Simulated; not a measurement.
# Sn2Ir2Lu, PBE0: a self-consistent calculation at fixed positions

Program: an electronic-structure code (development build), plane waves with its own PAW datasets. The cell is a known structure type with other elements put in, at an estimated volume. It was generated, and needn't be a real material.

## Input

Lengths are in Å, energies in eV and positions fractional. Keys for the starting density, mixing and convergence are left out.

```yaml
crystal:
  lattice:
    - [0.0, 4.233601, 0.0]
    - [4.233601, 0.0, 0.0]
    - [2.1168, 2.1168, -5.208167]
  atoms:
    - { symbol: Sn, position: [0.372, 0.372, 0.256] }
    - { symbol: Sn, position: [0.628, 0.628, 0.744] }
    - { symbol: Ir, position: [0.75, 0.25, 0.5] }
    - { symbol: Ir, position: [0.25, 0.75, 0.5] }
    - { symbol: Lu, position: [0.0, 0.0, 0.0] }
kpoints:
  mp_grid: { grid: [3, 3, 2], shift: [0, 0, 0] }
magnetization:
  spin_polarized: false
scf:
  occupations: { method: fermi_dirac }
hamiltonian:
  pseudopotentials: { kind: paw }
  xc: pbe0
basis:
  ecutwfc: 420
```

## Result

The hybrid ran on the mesh above. Its free energy and density were then corrected to a 5×5×4 mesh, by adding the change that a PBE run showed between the two meshes.

- Free energy: -50654.9727 eV per cell, -10130.9945 eV per atom (its zero depends on the PAW datasets)
- Valence electrons: 87
- k-points at the start of the run: 8
- Spin: not polarised

Electrons near each atom are the smooth valence density's integral over a sphere (radii in Å: Sn 1.40, Ir 1.40, Lu 1.40). The spheres may overlap, only waves up to 11 Å⁻¹ are summed, and the values aren't ionic charges.

| Atom | Electrons |
|---|---|
| Sn 1 | 12.98 |
| Sn 2 | 12.98 |
| Ir 3 | 16.37 |
| Ir 4 | 16.37 |
| Lu 5 | 22.72 |

Long-wave Fourier components of the smooth valence density, as its integral over the cell times exp(-iG·r), in electrons:

| h k l | d, Å | Re | Im |
|---|---|---|---|
| 0 0 1 | 5.208 | -7.64 | 0.00 |
| 0 1 0 | 3.922 | 5.78 | 0.00 |
| 1 0 0 | 3.922 | 5.78 | 0.00 |
| 0 1 1 | 3.922 | 5.78 | 0.00 |
| 1 0 1 | 3.922 | 5.78 | 0.00 |
| 1 1 1 | 2.994 | 13.3 | 0.00 |
| 1 -1 0 | 2.994 | 13.3 | 0.00 |
| 0 1 -1 | 2.685 | 26.9 | 0.00 |
| 1 0 -1 | 2.685 | 26.9 | 0.00 |
| 0 1 2 | 2.685 | 26.9 | 0.00 |
| 1 0 2 | 2.685 | 26.9 | 0.00 |
| 0 0 2 | 2.604 | 18.1 | 0.00 |
| 1 1 0 | 2.595 | 32.0 | 0.00 |
| 1 -1 1 | 2.595 | 32.0 | 0.00 |

This state isn't known to be the ground state.
